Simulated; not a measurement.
# As4Pa2, PBE with spin-orbit coupling: a self-consistent calculation at fixed positions

Program: an electronic-structure code (development build), plane waves with its own PAW datasets. The cell is strained, with displaced atoms. It was generated, and needn't be a real material.

## Input

Lengths are in Å, energies in eV and positions fractional. Keys for the starting density, mixing and convergence are left out.

```yaml
crystal:
  lattice:
    - [3.92494, -0.020739, -0.004736]
    - [-0.020739, 3.927905, -0.002506]
    - [-0.009701, -0.005132, 8.088116]
  atoms:
    - { symbol: As, position: [0.013113, 0.473784, 0.34596] }
    - { symbol: As, position: [0.504545, 0.015288, 0.662519] }
    - { symbol: As, position: [0.042117, 0.989903, 0.983657] }
    - { symbol: As, position: [0.493283, 0.490034, 0.013025] }
    - { symbol: Pa, position: [0.975802, 0.502832, 0.712444] }
    - { symbol: Pa, position: [0.515941, 0.97335, 0.249947] }
kpoints:
  mp_grid: { grid: [5, 5, 3], shift: [0.5, 0.0, 0.5] }
magnetization:
  noncollinear: true
  spin_orbit: true
scf:
  occupations: { method: cold, width: 0.0186 }
hamiltonian:
  pseudopotentials: { kind: paw_fr }
  xc: pbe
basis:
  ecutwfc: 420
```

## Result

- Free energy: -46883.1969 eV per cell, -7813.8662 eV per atom (its zero depends on the PAW datasets)
- Energy extrapolated to zero smearing: -46883.1969 eV per cell
- Valence electrons: 86
- k-points at the start of the run: 38
- Spin: spinor wavefunctions, with every site's spin moment under 0.01 μB

Electrons near each atom are the smooth valence density's integral over a sphere (radii in Å: As 1.40, Pa 1.40). The spheres may overlap, only waves up to 11 Å⁻¹ are summed, and the values aren't ionic charges.

| Atom | Electrons |
|---|---|
| As 1 | 14.32 |
| As 2 | 14.39 |
| As 3 | 14.27 |
| As 4 | 14.31 |
| Pa 5 | 9.78 |
| Pa 6 | 9.82 |

Long-wave Fourier components of the smooth valence density, as its integral over the cell times exp(-iG·r), in electrons:

| h k l | d, Å | Re | Im |
|---|---|---|---|
| 0 0 1 | 8.088 | 10.1 | 0.39 |
| 0 0 2 | 4.044 | -0.06 | -2.35 |
| 0 1 0 | 3.928 | 0.01 | -1.75 |
| 1 0 0 | 3.925 | -0.49 | -2.39 |
| 0 1 -1 | 3.535 | 1.67 | -7.08 |
| 1 0 -1 | 3.534 | -1.22 | 1.59 |
| 0 1 1 | 3.531 | 2.06 | 10.3 |
| 1 0 1 | 3.528 | -3.39 | -8.00 |
| 1 0 -2 | 2.820 | -0.69 | -23.0 |
| 0 1 -2 | 2.819 | -1.89 | 12.5 |
| 0 1 2 | 2.816 | -0.95 | -12.0 |
| 1 0 2 | 2.813 | 2.74 | 15.6 |
| 1 -1 0 | 2.791 | -8.07 | -1.20 |
| 1 1 0 | 2.762 | -7.93 | -1.31 |

This state isn't known to be the ground state.
